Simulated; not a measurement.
# Si4Ta4Rh4, a composed functional +U: a self-consistent calculation at fixed positions

Program: an electronic-structure code (development build), plane waves with its own PAW datasets. The cell is a slab in vacuum. It was generated, and needn't be a real material.

## Input

Lengths are in Å, energies in eV and positions fractional. Keys for the starting density, mixing and convergence are left out.

```yaml
crystal:
  lattice:
    - [7.144116, 0.0, 0.0]
    - [-0.213845, -6.297982, 0.0]
    - [0.0, 0.0, 19.22207414]
  atoms:
    - { symbol: Si, position: [0.651642, 0.239849, 0.55780006] }
    - { symbol: Si, position: [0.133668, 0.296534, 0.46236351] }
    - { symbol: Si, position: [0.843316, 0.727726, 0.55002126] }
    - { symbol: Si, position: [0.376023, 0.768236, 0.4450126] }
    - { symbol: Ta, position: [0.143524, 0.937429, 0.54670615] }
    - { symbol: Ta, position: [0.672939, 0.544247, 0.44318629] }
    - { symbol: Ta, position: [0.323595, 0.466878, 0.54444681] }
    - { symbol: Ta, position: [0.857178, 0.032198, 0.44219994] }
    - { symbol: Rh, position: [0.543489, 0.828692, 0.55574968], spin: 1.0 }
    - { symbol: Rh, position: [0.044716, 0.637918, 0.45462733], spin: 1.0 }
    - { symbol: Rh, position: [0.907976, 0.352394, 0.54741412], spin: 1.0 }
    - { symbol: Rh, position: [0.42684, 0.130069, 0.44378773], spin: 1.0 }
kpoints:
  mp_grid: { grid: [3, 3, 1], shift: [0.5, 0.5, 0.0] }
magnetization:
  spin_polarized: true
scf:
  occupations: { method: fermi_dirac }
hamiltonian:
  pseudopotentials: { kind: paw }
  xc: { exchange: rpbe, correlation: pbe }
  hubbard:
    projectors: all-electron-ortho-atomic
    sites: [{ species: Rh, l: d, u_eff: 2.07 }]
efield:
  axis: 3
  dipole_correction: true
basis:
  ecutwfc: 420
```

## Result

- Free energy: -67962.8563 eV per cell, -5663.5714 eV per atom (its zero depends on the PAW datasets)
- Energy extrapolated to zero smearing: -67962.6450 eV per cell
- Valence electrons: 136
- k-points at the start of the run: 5
- Spin: collinear, with every site's spin moment under 0.01 μB

Electrons near each atom are the smooth valence density's integral over a sphere (radii in Å: Si 1.40, Ta 1.40, Rh 1.40). The spheres may overlap, only waves up to 11 Å⁻¹ are summed, and the values aren't ionic charges.

| Atom | Electrons |
|---|---|
| Si 1 | 4.07 |
| Si 2 | 4.15 |
| Si 3 | 3.88 |
| Si 4 | 3.67 |
| Ta 5 | 11.03 |
| Ta 6 | 10.96 |
| Ta 7 | 11.12 |
| Ta 8 | 10.90 |
| Rh 9 | 16.41 |
| Rh 10 | 16.66 |
| Rh 11 | 16.86 |
| Rh 12 | 16.31 |

Long-wave Fourier components of the smooth valence density, as its integral over the cell times exp(-iG·r), in electrons:

| h k l | d, Å | Re | Im |
|---|---|---|---|
| 0 0 1 | 19.222 | -127 | -1.26 |
| 0 0 2 | 9.611 | 101 | 2.00 |
| 1 0 0 | 7.140 | 2.56 | 1.95 |
| 1 0 1 | 6.693 | -1.95 | -1.92 |
| 1 0 -1 | 6.693 | -4.04 | -0.82 |
| 0 0 3 | 6.407 | -66.6 | -1.92 |
| 0 1 0 | 6.298 | -2.52 | 4.55 |
| 0 1 1 | 5.985 | 1.36 | -5.40 |
| 0 1 -1 | 5.985 | 4.21 | -3.07 |
| 1 0 2 | 5.731 | 2.22 | 0.91 |
| 1 0 -2 | 5.731 | 5.98 | -1.19 |
| 0 1 2 | 5.268 | -1.00 | 5.45 |
| 0 1 -2 | 5.268 | -5.92 | 1.31 |
| 0 0 4 | 4.806 | 29.8 | 1.03 |

This state isn't known to be the ground state.
